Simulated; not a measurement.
# TbCr2O8, r2SCAN: a self-consistent calculation at fixed positions

Program: an electronic-structure code (development build), plane waves with its own PAW datasets. The cell is a crystal's, with a point defect. It was generated, and needn't be a real material.

## Input

Lengths are in Å, energies in eV and positions fractional. Keys for the starting density, mixing and convergence are left out.

```yaml
crystal:
  lattice:
    - [-3.629883, 3.637741, 3.193704]
    - [3.6245, -3.616393, 3.163207]
    - [3.597436, 3.583946, -3.169348]
  atoms:
    - { symbol: Tb, position: [0.743839, 0.244884, 0.49966] }
    - { symbol: Cr, position: [0.501969, 0.498315, 0.998769] }
    - { symbol: Cr, position: [0.239635, 0.746679, 0.496249] }
    - { symbol: O, position: [0.511093, 0.325906, 0.179611] }
    - { symbol: O, position: [0.077765, 0.395026, 0.315167] }
    - { symbol: O, position: [0.144372, 0.330928, 0.826765] }
    - { symbol: O, position: [0.074493, 0.758194, 0.683217] }
    - { symbol: O, position: [0.244164, 0.924256, 0.318185] }
    - { symbol: O, position: [0.679125, 0.495593, 0.821196] }
    - { symbol: O, position: [0.599553, 0.915906, 0.674201] }
    - { symbol: O, position: [0.67224, 0.849974, 0.183711] }
kpoints:
  mp_grid: { grid: [4, 4, 4], shift: [0.0, 0.0, 0.5] }
magnetization:
  spin_polarized: false
scf:
  occupations: { method: gaussian, width: 0.0354 }
  lower_state_search: standard
hamiltonian:
  pseudopotentials: { kind: paw }
  xc: r2scan
basis:
  ecutwfc: 500
```

## Result

- Free energy: -21265.3564 eV per cell, -1933.2142 eV per atom (its zero depends on the PAW datasets)
- Energy extrapolated to zero smearing: -21265.3495 eV per cell
- Valence electrons: 95
- k-points at the start of the run: 32
- Spin: not polarised

Electrons near each atom are the smooth valence density's integral over a sphere (radii in Å: Tb 1.40, Cr 1.40, O 0.95). The spheres may overlap, only waves up to 11 Å⁻¹ are summed, and the values aren't ionic charges.

| Atom | Electrons |
|---|---|
| Tb 1 | 16.63 |
| Cr 2 | 15.78 |
| Cr 3 | 15.84 |
| O 4 | 5.62 |
| O 5 | 5.58 |
| O 6 | 5.59 |
| O 7 | 5.59 |
| O 8 | 5.60 |
| O 9 | 5.62 |
| O 10 | 5.56 |
| O 11 | 5.62 |

Long-wave Fourier components of the smooth valence density, as its integral over the cell times exp(-iG·r), in electrons:

| h k l | d, Å | Re | Im |
|---|---|---|---|
| 1 -1 0 | 5.130 | -15.3 | -0.89 |
| 0 0 1 | 5.084 | -14.9 | -0.52 |
| 1 0 0 | 4.787 | -12.6 | 2.18 |
| 1 0 -1 | 4.776 | -12.2 | -2.21 |
| 0 1 0 | 4.768 | -12.9 | -1.57 |
| 0 1 -1 | 4.756 | -13.5 | 1.63 |
| 1 -1 -1 | 3.611 | 39.8 | -0.13 |
| 1 -1 1 | 3.611 | 40.2 | 0.41 |
| 1 1 -1 | 3.178 | -11.8 | -1.49 |
| 2 -1 0 | 2.895 | -16.0 | 5.44 |
| 2 -1 -1 | 2.893 | -15.8 | -4.07 |
| 1 -2 0 | 2.882 | -16.2 | 4.67 |
| 1 -2 1 | 2.880 | -15.6 | -4.97 |
| 1 0 1 | 2.877 | -15.9 | 5.01 |

This state isn't known to be the ground state.
